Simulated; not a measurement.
# W2Al2B2, PBE: a self-consistent calculation at fixed positions

Program: an electronic-structure code (development build), plane waves with its own PAW datasets. The cell is strained, with displaced atoms. It was generated, and needn't be a real material.

## Input

Lengths are in Å, energies in eV and positions fractional. Keys for the starting density, mixing and convergence are left out.

```yaml
crystal:
  lattice:
    - [3.241621, 0.069066, -0.036583]
    - [1.470819, -6.987763, 0.063366]
    - [0.035445, 0.036431, -3.194873]
  atoms:
    - { symbol: W, position: [0.903595, 0.193656, 0.758737] }
    - { symbol: W, position: [0.17566, 0.82188, 0.329349] }
    - { symbol: Al, position: [0.320165, 0.400242, 0.241807] }
    - { symbol: Al, position: [0.710467, 0.598404, 0.775286] }
    - { symbol: B, position: [0.501271, 0.070264, 0.266149] }
    - { symbol: B, position: [0.546971, 0.950061, 0.753864] }
kpoints:
  mp_grid: { grid: [6, 3, 6], shift: [0.0, 0.5, 0.5] }
magnetization:
  spin_polarized: false
scf:
  occupations: { method: fermi_dirac }
  lower_state_search: "off"
hamiltonian:
  pseudopotentials: { kind: paw }
  xc: pbe
basis:
  ecutwfc: 420
```

## Result

- Free energy: -22157.4906 eV per cell, -3692.9151 eV per atom (its zero depends on the PAW datasets)
- Energy extrapolated to zero smearing: -22157.4706 eV per cell
- Valence electrons: 40
- k-points at the start of the run: 54
- Spin: not polarised

Electrons near each atom are the smooth valence density's integral over a sphere (radii in Å: W 1.40, Al 1.40, B 1.15). The spheres may overlap, only waves up to 11 Å⁻¹ are summed, and the values aren't ionic charges.

| Atom | Electrons |
|---|---|
| W 1 | 12.69 |
| W 2 | 12.68 |
| Al 3 | 2.58 |
| Al 4 | 2.50 |
| B 5 | 3.28 |
| B 6 | 3.33 |

Long-wave Fourier components of the smooth valence density, as its integral over the cell times exp(-iG·r), in electrons:

| h k l | d, Å | Re | Im |
|---|---|---|---|
| 0 1 0 | 7.016 | 10.7 | -0.79 |
| 0 2 0 | 3.508 | -8.87 | 0.89 |
| 0 0 1 | 3.194 | -3.36 | 0.97 |
| 1 0 0 | 3.186 | 6.51 | -2.05 |
| 1 1 0 | 3.127 | 10.9 | -3.71 |
| 0 1 -1 | 2.932 | -12.4 | -3.21 |
| 0 1 1 | 2.882 | 9.10 | -3.52 |
| 1 -1 0 | 2.717 | -7.22 | 1.30 |
| 1 2 0 | 2.612 | -0.27 | 0.07 |
| 0 2 -1 | 2.388 | -4.74 | -1.15 |
| 0 3 0 | 2.339 | -8.69 | 1.27 |
| 0 2 1 | 2.336 | 7.05 | -2.99 |
| 1 0 1 | 2.286 | -7.81 | 4.49 |
| 1 1 1 | 2.252 | 1.12 | -0.52 |

This state isn't known to be the ground state.
